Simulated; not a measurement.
# BiC2O3, PBE: a self-consistent calculation at fixed positions

Program: an electronic-structure code (development build), plane waves with its own PAW datasets. The system is an isolated atom, molecule or cluster in a periodic box.

## Input

Lengths are in Å, energies in eV and positions fractional. Keys for the starting density, mixing and convergence are left out.

```yaml
crystal:
  lattice:
    - [17.183024, 0.0, 0.0]
    - [0.0, 17.183024, 0.0]
    - [0.0, 0.0, 17.183024]
  atoms:
    - { symbol: Bi, position: [0.5, 0.5, 0.5] }
    - { symbol: C, position: [0.62970265, 0.5, 0.5] }
    - { symbol: O, position: [0.69662917, 0.5, 0.5] }
    - { symbol: C, position: [0.435148675, 0.61232579, 0.5] }
    - { symbol: O, position: [0.401685415, 0.670285857, 0.5] }
    - { symbol: O, position: [0.447024994, 0.408244599, 0.5] }
kpoints:
  mp_grid: { grid: [1, 1, 1], shift: [0.0, 0.0, 0.0] }
magnetization:
  spin_polarized: true
scf:
  occupations: { method: gaussian, width: 0.0131 }
hamiltonian:
  pseudopotentials: { kind: paw }
  xc: pbe
basis:
  ecutwfc: 420
```

## Result

- Free energy: -14591.2628 eV per cell, -2431.8771 eV per atom (its zero depends on the PAW datasets)
- Energy extrapolated to zero smearing: -14591.2628 eV per cell
- Valence electrons: 41
- k-points at the start of the run: 1
- Spin: collinear
- Total spin moment of the cell: about 1.0 μB

Electrons near each atom are the smooth valence density's integral over a sphere (radii in Å: Bi 1.40, C 1.06, O 0.95). The spheres may overlap, only waves up to 11 Å⁻¹ are summed, and the values aren't ionic charges. The spin moments are the program's own, from other spheres that don't overlap.

| Atom | Electrons | Spin moment, μB |
|---|---|---|
| Bi 1 | 13.38 | 0.01 |
| C 2 | 4.81 | 0.02 |
| O 3 | 5.94 | 0.03 |
| C 4 | 4.81 | 0.02 |
| O 5 | 5.94 | 0.03 |
| O 6 | 5.62 | 0.27 |

Long-wave Fourier components of the smooth valence density, as its integral over the cell times exp(-iG·r), in electrons:

| h k l | d, Å | Re | Im |
|---|---|---|---|
| 0 0 1 | 17.183 | -40.3 | 0.00 |
| 0 1 0 | 17.183 | -35.2 | 4.28 |
| 1 0 0 | 17.183 | -33.3 | 1.38 |
| 0 1 1 | 12.150 | 34.6 | -4.22 |
| 0 1 -1 | 12.150 | 34.6 | -4.22 |
| 1 0 1 | 12.150 | 32.7 | -1.35 |
| 1 0 -1 | 12.150 | 32.7 | -1.35 |
| 1 1 0 | 12.150 | 31.3 | -7.09 |
| 1 -1 0 | 12.150 | 25.6 | -0.60 |
| 1 1 1 | 9.921 | -30.7 | 6.99 |
| 1 1 -1 | 9.921 | -30.7 | 6.99 |
| 1 -1 1 | 9.921 | -25.1 | 0.59 |
| 1 -1 -1 | 9.921 | -25.1 | 0.59 |
| 0 0 2 | 8.591 | 38.3 | 0.00 |

This state isn't known to be the ground state.
